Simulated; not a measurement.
# O6NdNbBa2, PBE +U: a self-consistent calculation at fixed positions

Program: an electronic-structure code (development build), plane waves with its own PAW datasets. The cell matches entry 1528499 of the Crystallography Open Database, at 1.036 times its volume per atom.

## Input

Lengths are in Å, energies in eV and positions fractional. Keys for the starting density, mixing and convergence are left out.

```yaml
crystal:
  lattice:
    - [-3.08603222, 3.0588714, 4.32056452]
    - [3.0658134, -3.0588714, 4.32056452]
    - [3.08603222, 3.0588714, -4.32056452]
  atoms:
    - { symbol: O, position: [0.292, 0.245, 0.485] }
    - { symbol: O, position: [0.24, 0.755, 0.047] }
    - { symbol: O, position: [0.708, 0.755, 0.515] }
    - { symbol: O, position: [0.76, 0.245, 0.953] }
    - { symbol: Nd, position: [0.0, 0.5, 0.5] }
    - { symbol: O, position: [0.276, 0.823, 0.547] }
    - { symbol: O, position: [0.724, 0.177, 0.453] }
    - { symbol: Nb, position: [0.5, 0.0, 0.5] }
    - { symbol: Ba, position: [0.7509, 0.749, 0.9981] }
    - { symbol: Ba, position: [0.2491, 0.251, 0.0019] }
kpoints:
  mp_grid: { grid: [4, 4, 4], shift: [0.5, 0.5, 0.5] }
magnetization:
  spin_polarized: true
scf:
  occupations: { method: fermi_dirac }
hamiltonian:
  pseudopotentials: { kind: paw }
  xc: pbe
  hubbard:
    projectors: all-electron-ortho-atomic
    sites: [{ species: Nd, l: f, u_eff: 6.78 }]
basis:
  ecutwfc: 420
```

## Result

- Free energy: -27201.2635 eV per cell, -2720.1264 eV per atom (its zero depends on the PAW datasets)
- Energy extrapolated to zero smearing: -27201.2635 eV per cell
- Valence electrons: 83
- k-points at the start of the run: 22
- Spin: collinear
- Total spin moment of the cell: about 3.0 μB

Electrons near each atom are the smooth valence density's integral over a sphere (radii in Å: O 0.95, Nd 1.40, Nb 1.40, Ba 1.40). The spheres may overlap, only waves up to 11 Å⁻¹ are summed, and the values aren't ionic charges. The spin moments are the program's own, from other spheres that don't overlap.

| Atom | Electrons | Spin moment, μB |
|---|---|---|
| O 1 | 5.70 | -0.01 |
| O 2 | 5.70 | -0.01 |
| O 3 | 5.70 | -0.01 |
| O 4 | 5.70 | -0.01 |
| Nd 5 | 11.54 | 2.90 |
| O 6 | 5.71 | -0.01 |
| O 7 | 5.71 | -0.01 |
| Nb 8 | 12.19 | 0.00 |
| Ba 9 | 7.34 | 0.00 |
| Ba 10 | 7.34 | 0.00 |

Eigenvalues of the Hubbard occupation matrices (spin up; spin down):

- Nd 5 4f: 0.00 0.02 0.02 0.02 1.00 1.00 1.00; 0.00 0.01 0.01 0.01 0.02 0.02 0.02

Long-wave Fourier components of the smooth valence density, as its integral over the cell times exp(-iG·r), in electrons:

| h k l | d, Å | Re | Im |
|---|---|---|---|
| 1 0 -1 | 5.017 | 6.18 | 0.00 |
| 0 1 0 | 5.006 | 5.15 | 0.00 |
| 0 1 -1 | 4.993 | -3.52 | 0.00 |
| 1 0 0 | 4.993 | -3.52 | 0.00 |
| 0 0 1 | 4.338 | -17.6 | 0.00 |
| 1 -1 0 | 4.338 | -17.6 | 0.00 |
| 1 1 -1 | 4.321 | 17.1 | 0.00 |
| 1 -1 -1 | 3.076 | 11.2 | 0.00 |
| 1 1 -2 | 3.064 | -12.3 | 0.00 |
| 2 0 -1 | 3.064 | -12.3 | 0.00 |
| 1 -1 1 | 3.059 | 11.7 | 0.00 |
| 0 2 -1 | 3.059 | -12.8 | 0.00 |
| 1 1 0 | 3.059 | -12.8 | 0.00 |
| 1 0 -2 | 2.620 | 4.79 | 0.00 |

This state isn't known to be the ground state. An open f shell has many self-consistent states, and a run often ends in a higher one.
